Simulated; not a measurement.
# La6Ge6Br4, a composed functional: a self-consistent calculation at fixed positions

Program: an electronic-structure code (development build), plane waves with its own PAW datasets. The cell is a slab in vacuum. It was generated, and needn't be a real material.

## Input

Lengths are in Å, energies in eV and positions fractional. Keys for the starting density, mixing and convergence are left out.

```yaml
crystal:
  lattice:
    - [15.256346, 0.0, 0.0]
    - [-0.566763, 4.266962, 0.0]
    - [0.0, 0.0, 22.82196709]
  atoms:
    - { symbol: La, position: [0.254012, 0.447313, 0.61485161] }
    - { symbol: La, position: [0.549232, 0.070764, 0.62154271] }
    - { symbol: Ge, position: [0.097423, 0.837083, 0.59915611] }
    - { symbol: Ge, position: [0.68369, 0.613686, 0.62755183] }
    - { symbol: La, position: [0.058267, 0.352959, 0.50185322] }
    - { symbol: La, position: [0.298972, 0.477568, 0.44211695] }
    - { symbol: La, position: [0.788719, 0.168376, 0.55452357] }
    - { symbol: La, position: [0.553385, 0.592527, 0.39143482] }
    - { symbol: Ge, position: [0.933748, 0.751923, 0.56896855] }
    - { symbol: Ge, position: [0.409777, 0.001476, 0.37244818] }
    - { symbol: Br, position: [0.919128, 0.243368, 0.39592408] }
    - { symbol: Br, position: [0.420719, 0.480603, 0.54573014] }
    - { symbol: Ge, position: [0.205744, 0.917711, 0.52427564] }
    - { symbol: Ge, position: [0.147002, 0.901805, 0.41149551] }
    - { symbol: Br, position: [0.766081, 0.68584, 0.45374179] }
    - { symbol: Br, position: [0.582229, 0.064973, 0.49104105] }
kpoints:
  mp_grid: { grid: [2, 4, 1], shift: [0.5, 0.5, 0.0] }
magnetization:
  spin_polarized: false
scf:
  occupations: { method: fermi_dirac }
  lower_state_search: "off"
hamiltonian:
  pseudopotentials: { kind: paw }
  xc: { exchange: r2scan, correlation: pbe }
efield:
  axis: 3
  dipole_correction: true
basis:
  ecutwfc: 500
```

## Result

- Free energy: -74578.2453 eV per cell, -4661.1403 eV per atom (its zero depends on the PAW datasets)
- Energy extrapolated to zero smearing: -74578.0776 eV per cell
- Valence electrons: 178
- k-points at the start of the run: 4
- Spin: not polarised

Electrons near each atom are the smooth valence density's integral over a sphere (radii in Å: La 1.40, Ge 1.40, Br 1.40). The spheres may overlap, only waves up to 11 Å⁻¹ are summed, and the values aren't ionic charges.

| Atom | Electrons |
|---|---|
| La 1 | 8.19 |
| La 2 | 8.16 |
| Ge 3 | 13.04 |
| Ge 4 | 12.87 |
| La 5 | 8.19 |
| La 6 | 8.19 |
| La 7 | 8.12 |
| La 8 | 8.11 |
| Ge 9 | 12.84 |
| Ge 10 | 12.80 |
| Br 11 | 6.03 |
| Br 12 | 6.18 |
| Ge 13 | 13.20 |
| Ge 14 | 12.66 |
| Br 15 | 6.12 |
| Br 16 | 6.18 |

Long-wave Fourier components of the smooth valence density, as the integral over the cell of the density times exp(-iG·r), in electrons:

| h k l | d, Å | Re | Im |
|---|---|---|---|
| 0 0 1 | 22.822 | -149 | 11.7 |
| 1 0 0 | 15.123 | 2.89 | -18.5 |
| 1 0 1 | 12.607 | -18.6 | 25.4 |
| 1 0 -1 | 12.607 | 3.56 | 8.66 |
| 0 0 2 | 11.411 | 79.9 | -18.0 |
| 1 0 2 | 9.109 | 32.6 | -27.2 |
| 1 0 -2 | 9.109 | 1.08 | 1.26 |
| 0 0 3 | 7.607 | -5.17 | 17.4 |
| 2 0 0 | 7.562 | -4.23 | -20.3 |
| 2 0 1 | 7.178 | 20.8 | 8.28 |
| 2 0 -1 | 7.178 | -10.4 | 25.6 |
| 1 0 3 | 6.796 | -33.1 | 23.2 |
| 1 0 -3 | 6.796 | -9.39 | -8.63 |
| 2 0 2 | 6.303 | -26.8 | 1.45 |

This state isn't known to be the ground state.
